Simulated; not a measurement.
# PbVO3, r2SCAN: a self-consistent calculation at fixed positions

Program: an electronic-structure code (development build), plane waves with its own PAW datasets. The cell is strained, with displaced atoms. It was generated, and needn't be a real material.

## Input

Lengths are in Å, energies in eV and positions fractional. Keys for the starting density, mixing and convergence are left out.

```yaml
crystal:
  lattice:
    - [3.851718, 0.066286, 0.018483]
    - [0.066286, 3.648382, 0.080098]
    - [0.022597, 0.097928, 4.57668]
  atoms:
    - { symbol: Pb, position: [0.999946, 0.992592, 0.986225] }
    - { symbol: V, position: [0.488487, 0.504441, 0.558435] }
    - { symbol: O, position: [0.512434, 0.508803, 0.193021] }
    - { symbol: O, position: [0.497949, 0.997892, 0.692147] }
    - { symbol: O, position: [0.005151, 0.520228, 0.694012] }
kpoints:
  mp_grid: { grid: [5, 5, 4], shift: [0.0, 0.5, 0.5] }
magnetization:
  spin_polarized: false
scf:
  occupations: { method: fermi_dirac, width: 0.0598 }
  lower_state_search: "off"
hamiltonian:
  pseudopotentials: { kind: paw }
  xc: r2scan
basis:
  ecutwfc: 500
```

## Result

- Free energy: -16545.7373 eV per cell, -3309.1475 eV per atom (its zero depends on the PAW datasets)
- Energy extrapolated to zero smearing: -16545.7152 eV per cell
- Valence electrons: 45
- k-points at the start of the run: 50
- Spin: not polarised

Electrons near each atom are the smooth valence density's integral over a sphere (radii in Å: Pb 1.40, V 1.40, O 0.95). The spheres may overlap, only waves up to 11 Å⁻¹ are summed, and the values aren't ionic charges.

| Atom | Electrons |
|---|---|
| Pb 1 | 12.02 |
| V 2 | 13.50 |
| O 3 | 5.72 |
| O 4 | 5.79 |
| O 5 | 5.77 |

Long-wave Fourier components of the smooth valence density, as the integral over the cell of the density times exp(-iG·r), in electrons:

| h k l | d, Å | Re | Im |
|---|---|---|---|
| 0 0 1 | 4.573 | -1.30 | 9.52 |
| 1 0 0 | 3.850 | -5.24 | -0.52 |
| 0 1 0 | 3.644 | -5.23 | 1.63 |
| 1 0 1 | 2.958 | 14.2 | 2.60 |
| 1 0 -1 | 2.933 | 12.6 | -1.11 |
| 0 1 1 | 2.912 | 12.7 | 1.82 |
| 0 1 -1 | 2.792 | 13.1 | -1.79 |
| 1 1 0 | 2.694 | 9.98 | 0.66 |
| 1 -1 0 | 2.601 | 9.58 | -0.02 |
| 1 1 1 | 2.361 | 2.08 | -7.93 |
| 0 0 2 | 2.287 | 2.05 | -10.7 |
| 1 -1 -1 | 2.286 | 2.98 | 6.61 |
| 1 1 -1 | 2.284 | 3.97 | 6.93 |
| 1 -1 1 | 2.237 | 2.89 | -7.93 |

This state isn't known to be the ground state.
